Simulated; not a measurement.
# Ni4Si2O8, PBE +U: a self-consistent calculation at fixed positions

Program: an electronic-structure code (development build), plane waves with its own PAW datasets. The cell matches entry 9000729 of the Crystallography Open Database, at 0.990 times its volume per atom.

## Input

Lengths are in Å, energies in eV and positions fractional. Keys for the starting density, mixing and convergence are left out.

```yaml
crystal:
  lattice:
    - [0.0, 4.03324327, 4.03324327]
    - [4.03324327, 0.0, 4.03324327]
    - [4.03324327, 4.03324327, 0.0]
  atoms:
    - { symbol: Ni, position: [0.5, 0.5, 0.5], spin: 2.0 }
    - { symbol: Ni, position: [0.0, 0.5, 0.5], spin: 2.0 }
    - { symbol: Ni, position: [0.5, 0.5, 0.0], spin: 2.0 }
    - { symbol: Ni, position: [0.5, 0.0, 0.5], spin: 2.0 }
    - { symbol: Si, position: [0.125, 0.125, 0.125], spin: 0.0 }
    - { symbol: Si, position: [0.875, 0.875, 0.875], spin: 0.0 }
    - { symbol: O, position: [0.2435, 0.2435, 0.2435], spin: 0.0 }
    - { symbol: O, position: [0.2305, 0.7565, 0.7565], spin: 0.0 }
    - { symbol: O, position: [0.2435, 0.2435, 0.7695], spin: 0.0 }
    - { symbol: O, position: [0.7565, 0.2305, 0.7565], spin: 0.0 }
    - { symbol: O, position: [0.7695, 0.2435, 0.2435], spin: 0.0 }
    - { symbol: O, position: [0.7565, 0.7565, 0.7565], spin: 0.0 }
    - { symbol: O, position: [0.2435, 0.7695, 0.2435], spin: 0.0 }
    - { symbol: O, position: [0.7565, 0.7565, 0.2305], spin: 0.0 }
kpoints:
  mp_grid: { grid: [4, 4, 4], shift: [0.0, 0.0, 0.0] }
magnetization:
  spin_polarized: true
scf:
  occupations: { method: fermi_dirac }
hamiltonian:
  pseudopotentials: { kind: paw }
  xc: pbe
  hubbard:
    projectors: all-electron-ortho-atomic
    sites: [{ species: Ni, l: d, u_eff: 6.01 }]
basis:
  ecutwfc: 420
```

## Result

- Free energy: -29167.2162 eV per cell, -2083.3726 eV per atom (its zero depends on the PAW datasets)
- Energy extrapolated to zero smearing: -29167.2162 eV per cell
- Valence electrons: 128
- k-points at the start of the run: 8
- Spin: collinear
- Total spin moment of the cell: about 8.0 μB

Electrons near each atom are the smooth valence density's integral over a sphere (radii in Å: Ni 1.38, Si 1.40, O 0.95). The spheres may overlap, only waves up to 11 Å⁻¹ are summed, and the values aren't ionic charges. The spin moments are the program's own, from other spheres that don't overlap.

| Atom | Electrons | Spin moment, μB |
|---|---|---|
| Ni 1 | 17.59 | 1.70 |
| Ni 2 | 17.59 | 1.70 |
| Ni 3 | 17.59 | 1.70 |
| Ni 4 | 17.59 | 1.70 |
| Si 5 | 6.71 | 0.01 |
| Si 6 | 6.71 | 0.01 |
| O 7 | 5.87 | 0.10 |
| O 8 | 5.87 | 0.10 |
| O 9 | 5.87 | 0.10 |
| O 10 | 5.87 | 0.10 |
| O 11 | 5.87 | 0.10 |
| O 12 | 5.87 | 0.10 |
| O 13 | 5.87 | 0.10 |
| O 14 | 5.87 | 0.10 |

Long-wave Fourier components of the smooth valence density, as its integral over the cell times exp(-iG·r), in electrons:

| h k l | d, Å | Re | Im |
|---|---|---|---|
| 0 0 1 | 4.657 | -25.6 | 0.00 |
| 0 1 0 | 4.657 | -25.6 | 0.00 |
| 1 0 0 | 4.657 | -25.6 | 0.00 |
| 1 1 1 | 4.657 | 25.6 | 0.00 |
| 0 1 -1 | 2.852 | 1.70 | 0.00 |
| 1 0 -1 | 2.852 | 1.70 | 0.00 |
| 1 1 2 | 2.852 | -1.70 | 0.00 |
| 1 -1 0 | 2.852 | 1.70 | 0.00 |
| 1 2 1 | 2.852 | -1.70 | 0.00 |
| 2 1 1 | 2.852 | -1.70 | 0.00 |
| 0 1 2 | 2.432 | -25.3 | 0.00 |
| 0 2 1 | 2.432 | -25.3 | 0.00 |
| 1 0 2 | 2.432 | -25.3 | 0.00 |
| 1 1 -1 | 2.432 | 25.3 | 0.00 |

This state isn't known to be the ground state.
